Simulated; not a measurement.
# Zn4Mg2, a composed functional: a self-consistent calculation at fixed positions

Program: an electronic-structure code (development build), plane waves with its own PAW datasets. The cell is a known structure type with other elements put in, then strained and with its atoms displaced. It was generated, and needn't be a real material.

## Input

Lengths are in Å, energies in eV and positions fractional. Keys for the starting density, mixing and convergence are left out.

```yaml
crystal:
  lattice:
    - [-0.0679, 3.748092, 3.444892]
    - [3.416898, 0.029261, 3.347731]
    - [3.499602, 3.733635, -0.053443]
  atoms:
    - { symbol: Zn, position: [0.655015, 0.606048, 0.614261] }
    - { symbol: Zn, position: [0.099254, 0.599024, 0.661313] }
    - { symbol: Zn, position: [0.650614, 0.62563, 0.064528] }
    - { symbol: Zn, position: [0.624006, 0.208541, 0.552374] }
    - { symbol: Mg, position: [0.967061, 0.066112, 0.014323] }
    - { symbol: Mg, position: [0.23718, 0.235264, 0.287337] }
kpoints:
  mp_grid: { grid: [3, 3, 3], shift: [0, 0, 0] }
magnetization:
  spin_polarized: false
scf:
  occupations: { method: cold, width: 0.1198 }
hamiltonian:
  pseudopotentials: { kind: paw }
  xc:
    exchange: pbe
    correlation: pbe
    exx: { coeff: 0.325, omega: 0.203 }
basis:
  ecutwfc: 420
```

## Result

The hybrid ran on the mesh above. Its free energy and density were then corrected to a 4×5×4 mesh, by adding the change that a PBE run showed between the two meshes.

- Free energy: -17122.4489 eV per cell, -2853.7415 eV per atom (its zero depends on the PAW datasets)
- Valence electrons: 68
- k-points at the start of the run: 14
- Spin: not polarised

Electrons near each atom are the smooth valence density's integral over a sphere (radii in Å: Zn 1.40, Mg 1.40). The spheres may overlap, only waves up to 11 Å⁻¹ are summed, and the values aren't ionic charges.

| Atom | Electrons |
|---|---|
| Zn 1 | 11.73 |
| Zn 2 | 11.75 |
| Zn 3 | 11.77 |
| Zn 4 | 11.78 |
| Mg 5 | 9.19 |
| Mg 6 | 9.04 |

Long-wave Fourier components of the smooth valence density, as its integral over the cell times exp(-iG·r), in electrons:

| h k l | d, Å | Re | Im |
|---|---|---|---|
| 1 0 0 | 4.161 | -1.68 | 10.9 |
| 0 0 1 | 4.138 | -6.67 | 5.51 |
| 1 1 1 | 4.046 | -3.67 | -9.65 |
| 0 1 0 | 4.003 | -11.8 | -2.07 |
| 1 0 1 | 3.726 | 1.70 | 2.93 |
| 0 1 1 | 3.490 | -2.52 | -3.09 |
| 1 1 0 | 3.420 | -0.56 | -4.40 |
| 1 1 2 | 2.553 | 13.0 | -7.32 |
| 1 -1 0 | 2.541 | 12.4 | -3.69 |
| 2 1 1 | 2.535 | 13.4 | -1.03 |
| 0 1 -1 | 2.504 | 15.6 | 12.5 |
| 1 0 -1 | 2.498 | 13.0 | -0.28 |
| 1 2 1 | 2.391 | 12.0 | 2.70 |
| 2 0 1 | 2.229 | 14.4 | 18.0 |

This state isn't known to be the ground state.
